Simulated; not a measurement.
# NH, B3LYP: a self-consistent calculation at fixed positions

Program: an electronic-structure code (development build), plane waves with its own PAW datasets. The system is an isolated atom, molecule or cluster in a periodic box.

## Input

Lengths are in Å, energies in eV and positions fractional. Keys for the starting density, mixing and convergence are left out.

```yaml
crystal:
  lattice:
    - [10.362675, 0.0, 0.0]
    - [0.0, 11.362317, 0.0]
    - [0.0, 0.0, 10.988022]
  atoms:
    - { symbol: "N", position: [0.504414919, 0.468496005, 0.534980415], spin: 2.0 }
    - { symbol: H, position: [0.495585081, 0.531503995, 0.465019585], spin: 0.0 }
kpoints:
  mp_grid: { grid: [1, 1, 1], shift: [0, 0, 0] }
magnetization:
  spin_polarized: true
scf:
  occupations: { method: gaussian, width: 0.0366 }
hamiltonian:
  pseudopotentials: { kind: paw }
  xc: b3lyp
basis:
  ecutwfc: 420
```

## Result

- Free energy: -398.1602 eV per cell, -199.0801 eV per atom (its zero depends on the PAW datasets)
- Valence electrons: 6
- k-points at the start of the run: 1
- Spin: collinear
- Total spin moment of the cell: about 2.0 μB

Electrons near each atom are the smooth valence density's integral over a sphere (radii in Å: N 1.02, H 0.66). The spheres may overlap, only waves up to 11 Å⁻¹ are summed, and the values aren't ionic charges. The spin moments are the program's own, from other spheres that don't overlap.

| Atom | Electrons | Spin moment, μB |
|---|---|---|
| N 1 | 4.46 | 0.54 |
| H 2 | 0.91 | -0.01 |

Long-wave Fourier components of the smooth valence density, as its integral over the cell times exp(-iG·r), in electrons:

| h k l | d, Å | Re | Im |
|---|---|---|---|
| 0 1 0 | 11.362 | -5.68 | -0.87 |
| 0 0 1 | 10.988 | -5.64 | 0.96 |
| 1 0 0 | 10.363 | -5.76 | 0.12 |
| 0 1 1 | 7.899 | 5.60 | -0.09 |
| 0 1 -1 | 7.899 | 5.08 | 1.72 |
| 1 1 0 | 7.657 | 5.49 | 0.72 |
| 1 -1 0 | 7.657 | 5.42 | -0.95 |
| 1 0 1 | 7.539 | 5.38 | -1.03 |
| 1 0 -1 | 7.539 | 5.45 | 0.81 |
| 1 1 1 | 6.282 | -5.38 | 0.20 |
| 1 1 -1 | 6.282 | -4.95 | -1.54 |
| 1 -1 1 | 6.282 | -4.82 | 1.74 |
| 1 -1 -1 | 6.282 | -5.38 | 0.02 |
| 0 2 0 | 5.681 | 4.82 | 1.52 |

This state isn't known to be the ground state.
